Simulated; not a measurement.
# La2Si2Zn2, PBEsol with spin-orbit coupling: a self-consistent calculation at fixed positions

Program: an electronic-structure code (development build), plane waves with its own PAW datasets. The cell is a known structure type with other elements put in, then strained and with its atoms displaced. It was generated, and needn't be a real material.

## Input

Lengths are in Å, energies in eV and positions fractional. Keys for the starting density, mixing and convergence are left out.

```yaml
crystal:
  lattice:
    - [2.167782, 3.733557, 0.000407]
    - [-2.097683, 3.693086, 0.029588]
    - [-0.06441, 0.038224, 9.005464]
  atoms:
    - { symbol: La, position: [0.991631, 0.006113, 0.006428] }
    - { symbol: La, position: [0.976762, 0.027786, 0.495853] }
    - { symbol: Si, position: [0.320385, 0.35082, 0.255008] }
    - { symbol: Si, position: [0.673431, 0.610514, 0.750765] }
    - { symbol: Zn, position: [0.291315, 0.359447, 0.76433] }
    - { symbol: Zn, position: [0.658584, 0.686819, 0.246007] }
kpoints:
  mp_grid: { grid: [5, 5, 2], shift: [0.0, 0.5, 0.5] }
magnetization:
  noncollinear: true
  spin_orbit: true
scf:
  occupations: { method: fermi_dirac, width: 0.0914 }
hamiltonian:
  pseudopotentials: { kind: paw_fr }
  xc: pbesol
basis:
  ecutwfc: 420
```

## Result

- Free energy: -20141.4369 eV per cell, -3356.9061 eV per atom (its zero depends on the PAW datasets)
- Energy extrapolated to zero smearing: -20141.3801 eV per cell
- Valence electrons: 54
- k-points at the start of the run: 25
- Spin: spinor wavefunctions, with every site's spin moment under 0.01 μB

Electrons near each atom are the smooth valence density's integral over a sphere (radii in Å: La 1.40, Si 1.40, Zn 1.40). The spheres may overlap, only waves up to 11 Å⁻¹ are summed, and the values aren't ionic charges.

| Atom | Electrons |
|---|---|
| La 1 | 8.15 |
| La 2 | 8.13 |
| Si 3 | 3.31 |
| Si 4 | 3.28 |
| Zn 5 | 11.47 |
| Zn 6 | 11.47 |

Long-wave Fourier components of the smooth valence density, as its integral over the cell times exp(-iG·r), in electrons:

| h k l | d, Å | Re | Im |
|---|---|---|---|
| 0 0 1 | 9.005 | 1.23 | -0.68 |
| 0 0 2 | 4.502 | -11.2 | 1.28 |
| 1 0 0 | 3.729 | 1.68 | -0.13 |
| 1 1 0 | 3.713 | -1.18 | -0.40 |
| 0 1 0 | 3.668 | -1.36 | -0.04 |
| 1 0 -1 | 3.455 | -13.8 | -3.25 |
| 1 1 1 | 3.443 | -12.5 | 0.57 |
| 1 0 1 | 3.435 | 13.3 | 1.24 |
| 1 1 -1 | 3.422 | 11.3 | 0.70 |
| 0 1 1 | 3.417 | 12.6 | -2.53 |
| 0 1 -1 | 3.378 | -13.5 | 3.06 |
| 0 0 3 | 3.002 | -2.80 | -0.53 |
| 1 0 -2 | 2.883 | 12.8 | 1.95 |
| 1 1 2 | 2.876 | 15.7 | -0.51 |

This state isn't known to be the ground state.
